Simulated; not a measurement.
# N2C3H6, PBE: a self-consistent calculation at fixed positions

Program: an electronic-structure code (development build), plane waves with its own PAW datasets. The cell is a crystal's, with a point defect. It was generated, and needn't be a real material.

## Input

Lengths are in Å, energies in eV and positions fractional. Keys for the starting density, mixing and convergence are left out.

```yaml
crystal:
  lattice:
    - [3.018243, 2.630231, -0.013212]
    - [3.11876, -2.74797, -0.010783]
    - [0.030589, 0.003626, -7.822142]
  atoms:
    - { symbol: "N", position: [0.440823, 0.565225, 0.097611] }
    - { symbol: "N", position: [0.570049, 0.436025, 0.600028] }
    - { symbol: C, position: [0.075881, 0.918672, 0.877485] }
    - { symbol: C, position: [0.92881, 0.075305, 0.378941] }
    - { symbol: C, position: [0.274951, 0.720738, 0.998873] }
    - { symbol: H, position: [0.902711, 0.102131, 0.919694] }
    - { symbol: H, position: [0.103432, 0.890421, 0.418523] }
    - { symbol: H, position: [0.237794, 0.051959, 0.798593] }
    - { symbol: H, position: [0.757095, 0.943049, 0.297553] }
    - { symbol: H, position: [0.935644, 0.760932, 0.806033] }
    - { symbol: H, position: [0.062873, 0.234821, 0.305299] }
kpoints:
  mp_grid: { grid: [5, 5, 3], shift: [0.5, 0.5, 0.5] }
magnetization:
  spin_polarized: false
scf:
  occupations: { method: fermi_dirac, width: 0.0604 }
  lower_state_search: "off"
hamiltonian:
  pseudopotentials: { kind: paw }
  xc: pbe
basis:
  ecutwfc: 420
```

## Result

- Free energy: -1607.4447 eV per cell, -146.1313 eV per atom (its zero depends on the PAW datasets)
- Energy extrapolated to zero smearing: -1607.3807 eV per cell
- Valence electrons: 28
- k-points at the start of the run: 38
- Spin: not polarised

Electrons near each atom are the smooth valence density's integral over a sphere (radii in Å: N 1.02, C 1.06, H 0.66). The spheres may overlap, only waves up to 11 Å⁻¹ are summed, and the values aren't ionic charges.

| Atom | Electrons |
|---|---|
| N 1 | 5.26 |
| N 2 | 4.05 |
| C 3 | 4.84 |
| C 4 | 4.16 |
| C 5 | 4.93 |
| H 6 | 0.96 |
| H 7 | 0.97 |
| H 8 | 0.85 |
| H 9 | 0.81 |
| H 10 | 0.87 |
| H 11 | 0.89 |

Long-wave Fourier components of the smooth valence density, as its integral over the cell times exp(-iG·r), in electrons:

| h k l | d, Å | Re | Im |
|---|---|---|---|
| 0 0 1 | 7.822 | 3.66 | 0.00 |
| 0 1 0 | 4.121 | 0.15 | 3.04 |
| 1 0 0 | 3.969 | 0.25 | -2.65 |
| 0 0 2 | 3.911 | 3.94 | 1.48 |
| 0 1 1 | 3.652 | -1.31 | 6.60 |
| 0 1 -1 | 3.639 | -0.03 | 6.35 |
| 1 0 1 | 3.548 | -0.17 | -5.95 |
| 1 0 -1 | 3.531 | -1.15 | -6.36 |
| 1 1 0 | 3.067 | 14.4 | -0.18 |
| 1 1 1 | 2.863 | 2.34 | 0.19 |
| 1 1 -1 | 2.848 | 2.44 | 0.14 |
| 0 1 2 | 2.843 | -2.68 | 13.1 |
| 0 1 -2 | 2.830 | -2.49 | -8.80 |
| 1 0 2 | 2.794 | -2.14 | 8.83 |

This state isn't known to be the ground state.
